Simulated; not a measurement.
# Ni12Ge12Yb12, a composed functional: a self-consistent calculation at fixed positions

Program: an electronic-structure code (development build), plane waves with its own PAW datasets. The cell is a slab in vacuum. It was generated, and needn't be a real material.

## Input

Lengths are in Å, energies in eV and positions fractional. Keys for the starting density, mixing and convergence are left out.

```yaml
crystal:
  lattice:
    - [4.036441, 0.0, 0.0]
    - [0.479024, -18.019664, 0.0]
    - [0.0, 0.0, 19.501066]
  atoms:
    - { symbol: Ni, position: [0.035823, 0.704307, 0.087325] }
    - { symbol: Ni, position: [0.095718, 0.339347, 0.212891] }
    - { symbol: Ni, position: [0.071722, 0.001032, 0.294289] }
    - { symbol: Ni, position: [0.102695, 0.62797, 0.424473] }
    - { symbol: Ni, position: [0.127908, 0.441049, 0.088814] }
    - { symbol: Ni, position: [0.038642, 0.100176, 0.193849] }
    - { symbol: Ni, position: [0.109377, 0.725139, 0.31839] }
    - { symbol: Ni, position: [0.155153, 0.371864, 0.428714] }
    - { symbol: Ni, position: [0.917645, 0.212267, 0.001335] }
    - { symbol: Ni, position: [0.016141, 0.855154, 0.122113] }
    - { symbol: Ni, position: [0.071779, 0.491318, 0.225911] }
    - { symbol: Ni, position: [0.116097, 0.149294, 0.330491] }
    - { symbol: Ge, position: [0.996659, 0.57414, 0.019753] }
    - { symbol: Ge, position: [0.945303, 0.220056, 0.141906] }
    - { symbol: Ge, position: [0.048695, 0.880005, 0.24017] }
    - { symbol: Ge, position: [0.124038, 0.504801, 0.352171] }
    - { symbol: Ge, position: [0.996885, 0.00445, 0.082567] }
    - { symbol: Ge, position: [0.045287, 0.652459, 0.202414] }
    - { symbol: Ge, position: [0.118256, 0.288878, 0.326807] }
    - { symbol: Ge, position: [0.120082, 0.939346, 0.430666] }
    - { symbol: Ge, position: [0.553793, 0.790321, 0.055223] }
    - { symbol: Ge, position: [0.539031, 0.440318, 0.160589] }
    - { symbol: Ge, position: [0.54733, 0.077218, 0.276315] }
    - { symbol: Ge, position: [0.576857, 0.705594, 0.400665] }
    - { symbol: Yb, position: [0.523417, 0.950991, 0.019374] }
    - { symbol: Yb, position: [0.461621, 0.576651, 0.121054] }
    - { symbol: Yb, position: [0.606483, 0.214163, 0.237495] }
    - { symbol: Yb, position: [0.609325, 0.881964, 0.35286] }
    - { symbol: Yb, position: [0.469808, 0.118544, 0.087291] }
    - { symbol: Yb, position: [0.561687, 0.743798, 0.200751] }
    - { symbol: Yb, position: [0.558522, 0.410693, 0.305324] }
    - { symbol: Yb, position: [0.632651, 0.04555, 0.409113] }
    - { symbol: Yb, position: [0.454854, 0.324442, 0.085523] }
    - { symbol: Yb, position: [0.500801, 0.968419, 0.18685] }
    - { symbol: Yb, position: [0.623493, 0.599357, 0.305192] }
    - { symbol: Yb, position: [0.602172, 0.244612, 0.42019] }
kpoints:
  mp_grid: { grid: [5, 1, 1], shift: [0.5, 0.5, 0.0] }
magnetization:
  spin_polarized: false
scf:
  occupations: { method: fermi_dirac }
  lower_state_search: "off"
hamiltonian:
  pseudopotentials: { kind: paw }
  xc: { exchange: b88, correlation: pbe }
basis:
  ecutwfc: 420
```

## Result

- Free energy: -287782.4136 eV per cell, -7993.9559 eV per atom (its zero depends on the PAW datasets)
- Energy extrapolated to zero smearing: -287781.4881 eV per cell
- Valence electrons: 672
- k-points at the start of the run: 3
- Spin: not polarised

Electrons near each atom are the smooth valence density's integral over a sphere (radii in Å: Ni 1.38, Ge 1.40, Yb 1.40). The spheres may overlap, only waves up to 11 Å⁻¹ are summed, and the values aren't ionic charges.

| Atom | Electrons |
|---|---|
| Ni 1 | 17.48 |
| Ni 2 | 17.53 |
| Ni 3 | 17.72 |
| Ni 4 | 17.33 |
| Ni 5 | 17.65 |
| Ni 6 | 17.71 |
| Ni 7 | 17.42 |
| Ni 8 | 17.24 |
| Ni 9 | 17.12 |
| Ni 10 | 17.47 |
| Ni 11 | 17.57 |
| Ni 12 | 17.54 |
| Ge 13 | 12.64 |
| Ge 14 | 13.31 |
| Ge 15 | 13.14 |
| Ge 16 | 13.07 |
| Ge 17 | 13.28 |
| Ge 18 | 13.30 |
| Ge 19 | 13.19 |
| Ge 20 | 12.97 |
| Ge 21 | 12.80 |
| Ge 22 | 13.37 |
| Ge 23 | 13.36 |
| Ge 24 | 12.89 |
| Yb 25 | 22.24 |
| Yb 26 | 22.25 |
| Yb 27 | 22.38 |
| Yb 28 | 22.12 |
| Yb 29 | 22.13 |
| Yb 30 | 22.20 |
| Yb 31 | 22.18 |
| Yb 32 | 22.13 |
| Yb 33 | 22.18 |
| Yb 34 | 22.25 |
| Yb 35 | 22.19 |
| Yb 36 | 22.06 |

Long-wave Fourier components of the smooth valence density, as the integral over the cell of the density times exp(-iG·r), in electrons:

| h k l | d, Å | Re | Im |
|---|---|---|---|
| 0 0 1 | 19.501 | 68.5 | -461 |
| 0 1 0 | 18.020 | 19.8 | -22.6 |
| 0 1 1 | 13.235 | -4.83 | -0.71 |
| 0 1 -1 | 13.235 | 19.4 | 8.21 |
| 0 0 2 | 9.751 | -72.9 | -25.7 |
| 0 2 0 | 9.010 | 11.8 | -18.4 |
| 0 1 2 | 8.576 | 19.9 | 5.44 |
| 0 1 -2 | 8.576 | 6.93 | -6.03 |
| 0 2 1 | 8.179 | -9.68 | -9.86 |
| 0 2 -1 | 8.179 | 17.0 | 11.9 |
| 0 2 2 | 6.617 | -0.14 | 5.65 |
| 0 2 -2 | 6.617 | -15.9 | 7.52 |
| 0 0 3 | 6.500 | 42.7 | -112 |
| 0 1 3 | 6.115 | 18.8 | -0.58 |

This state isn't known to be the ground state. Spin polarisation was switched off, and a magnetic state may lie much lower.
